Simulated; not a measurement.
# Eu2Ir2In8, a composed functional: a self-consistent calculation at fixed positions

Program: an electronic-structure code (development build), plane waves with its own PAW datasets. The cell is strained, with displaced atoms. It was generated, and needn't be a real material.

## Input

Lengths are in Å, energies in eV and positions fractional. Keys for the starting density, mixing and convergence are left out.

```yaml
crystal:
  lattice:
    - [4.512669, -0.056225, 0.015342]
    - [2.361459, -8.683464, 0.013686]
    - [-0.024569, 0.005152, -7.233539]
  atoms:
    - { symbol: Eu, position: [0.343826, 0.262832, 0.741595] }
    - { symbol: Eu, position: [0.581448, 0.743293, 0.246485] }
    - { symbol: Ir, position: [0.768511, 0.581196, 0.765163] }
    - { symbol: Ir, position: [0.251107, 0.421256, 0.209762] }
    - { symbol: In, position: [0.178233, 0.645505, 0.969311] }
    - { symbol: In, position: [0.878712, 0.365225, 0.446327] }
    - { symbol: In, position: [0.841928, 0.366934, 0.025913] }
    - { symbol: In, position: [0.102746, 0.659619, 0.537187] }
    - { symbol: In, position: [0.596847, 0.870988, 0.743007] }
    - { symbol: In, position: [0.450037, 0.166817, 0.236693] }
    - { symbol: In, position: [0.940993, 0.98717, 0.012722] }
    - { symbol: In, position: [0.000985, 0.017079, 0.480761] }
kpoints:
  mp_grid: { grid: [4, 2, 3], shift: [0.5, 0.0, 0.5] }
magnetization:
  spin_polarized: false
scf:
  occupations: { method: fermi_dirac }
  lower_state_search: standard
hamiltonian:
  pseudopotentials: { kind: paw }
  xc: { exchange: r2scan, correlation: pbesol }
basis:
  ecutwfc: 500
```

## Result

- Free energy: -86459.8897 eV per cell, -7204.9908 eV per atom (its zero depends on the PAW datasets)
- Energy extrapolated to zero smearing: -86459.7343 eV per cell
- Valence electrons: 172
- k-points at the start of the run: 12
- Spin: not polarised

Electrons near each atom are the smooth valence density's integral over a sphere (radii in Å: Eu 1.40, Ir 1.40, In 1.40). The spheres may overlap, only waves up to 11 Å⁻¹ are summed, and the values aren't ionic charges.

| Atom | Electrons |
|---|---|
| Eu 1 | 14.70 |
| Eu 2 | 14.70 |
| Ir 3 | 16.20 |
| Ir 4 | 16.45 |
| In 5 | 11.72 |
| In 6 | 11.61 |
| In 7 | 11.77 |
| In 8 | 11.62 |
| In 9 | 11.60 |
| In 10 | 11.88 |
| In 11 | 11.47 |
| In 12 | 11.42 |

Long-wave Fourier components of the smooth valence density, as its integral over the cell times exp(-iG·r), in electrons:

| h k l | d, Å | Re | Im |
|---|---|---|---|
| 0 1 0 | 8.653 | -21.5 | -0.03 |
| 0 0 1 | 7.233 | 6.04 | -2.70 |
| 0 1 -1 | 5.553 | 5.62 | 0.07 |
| 0 1 1 | 5.546 | -16.4 | 0.21 |
| 1 1 0 | 4.392 | -19.7 | 4.61 |
| 1 0 0 | 4.340 | 9.79 | 1.92 |
| 0 2 0 | 4.327 | -5.49 | 2.62 |
| 1 1 -1 | 3.766 | -0.51 | 14.6 |
| 1 1 1 | 3.743 | 5.47 | -3.05 |
| 1 0 -1 | 3.732 | 5.17 | -3.49 |
| 0 2 -1 | 3.715 | -4.48 | 2.05 |
| 1 0 1 | 3.711 | -15.4 | 4.40 |
| 0 2 1 | 3.711 | 12.2 | 4.99 |
| 0 0 2 | 3.617 | -13.2 | -4.67 |

This state isn't known to be the ground state.
